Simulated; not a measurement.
# F6KBiCs2, PBE: a self-consistent calculation at fixed positions

Program: an electronic-structure code (development build), plane waves with its own PAW datasets. The cell is a crystal's, with a point defect. It was generated, and needn't be a real material.

## Input

Lengths are in Å, energies in eV and positions fractional. Keys for the starting density, mixing and convergence are left out.

```yaml
crystal:
  lattice:
    - [0.159472, 4.841954, 4.774188]
    - [4.873858, 0.183881, 4.749778]
    - [4.772865, 4.716551, 0.284875]
  atoms:
    - { symbol: F, position: [0.028215, 0.949453, 0.010291] }
    - { symbol: K, position: [0.496436, 0.524656, 0.449785] }
    - { symbol: F, position: [0.75135, 0.221542, 0.25808] }
    - { symbol: F, position: [0.213368, 0.770853, 0.233408] }
    - { symbol: F, position: [0.184792, 0.790421, 0.787622] }
    - { symbol: Bi, position: [0.792898, 0.201934, 0.773274] }
    - { symbol: F, position: [0.197686, 0.224105, 0.765121] }
    - { symbol: F, position: [0.777961, 0.774055, 0.2045] }
    - { symbol: Cs, position: [0.199947, 0.284795, 0.253378] }
    - { symbol: Cs, position: [0.765609, 0.736703, 0.76142] }
kpoints:
  mp_grid: { grid: [4, 4, 4], shift: [0.5, 0.5, 0.5] }
magnetization:
  spin_polarized: false
scf:
  occupations: { method: fermi_dirac, width: 0.032 }
  lower_state_search: "off"
hamiltonian:
  pseudopotentials: { kind: paw }
  xc: pbe
basis:
  ecutwfc: 420
```

## Result

- Free energy: -30122.0401 eV per cell, -3012.2040 eV per atom (its zero depends on the PAW datasets)
- Energy extrapolated to zero smearing: -30122.0134 eV per cell
- Valence electrons: 84
- k-points at the start of the run: 32
- Spin: not polarised

Electrons near each atom are the smooth valence density's integral over a sphere (radii in Å: F 0.96, K 1.40, Bi 1.40, Cs 1.40). The spheres may overlap, only waves up to 11 Å⁻¹ are summed, and the values aren't ionic charges.

| Atom | Electrons |
|---|---|
| F 1 | 6.53 |
| K 2 | 7.99 |
| F 3 | 6.62 |
| F 4 | 6.62 |
| F 5 | 6.60 |
| Bi 6 | 12.61 |
| F 7 | 6.59 |
| F 8 | 6.62 |
| Cs 9 | 6.69 |
| Cs 10 | 6.69 |

Long-wave Fourier components of the smooth valence density, as its integral over the cell times exp(-iG·r), in electrons:

| h k l | d, Å | Re | Im |
|---|---|---|---|
| 1 1 1 | 5.650 | 5.17 | 4.75 |
| 1 0 0 | 5.401 | 12.3 | 4.61 |
| 0 1 0 | 5.359 | 6.47 | -1.42 |
| 0 0 1 | 5.205 | 5.93 | 2.11 |
| 0 1 1 | 4.738 | 20.0 | 8.95 |
| 1 0 1 | 4.679 | 11.4 | 5.30 |
| 1 1 0 | 4.607 | 20.3 | 1.63 |
| 1 2 1 | 3.398 | 10.9 | 1.99 |
| 2 1 1 | 3.397 | 5.93 | 1.95 |
| 1 1 2 | 3.345 | 3.59 | 7.26 |
| 1 -1 0 | 3.313 | 5.49 | 0.44 |
| 1 0 -1 | 3.216 | 10.6 | -4.91 |
| 0 1 -1 | 3.180 | 3.91 | -0.52 |
| 1 2 2 | 2.918 | -1.65 | 3.57 |

This state isn't known to be the ground state.
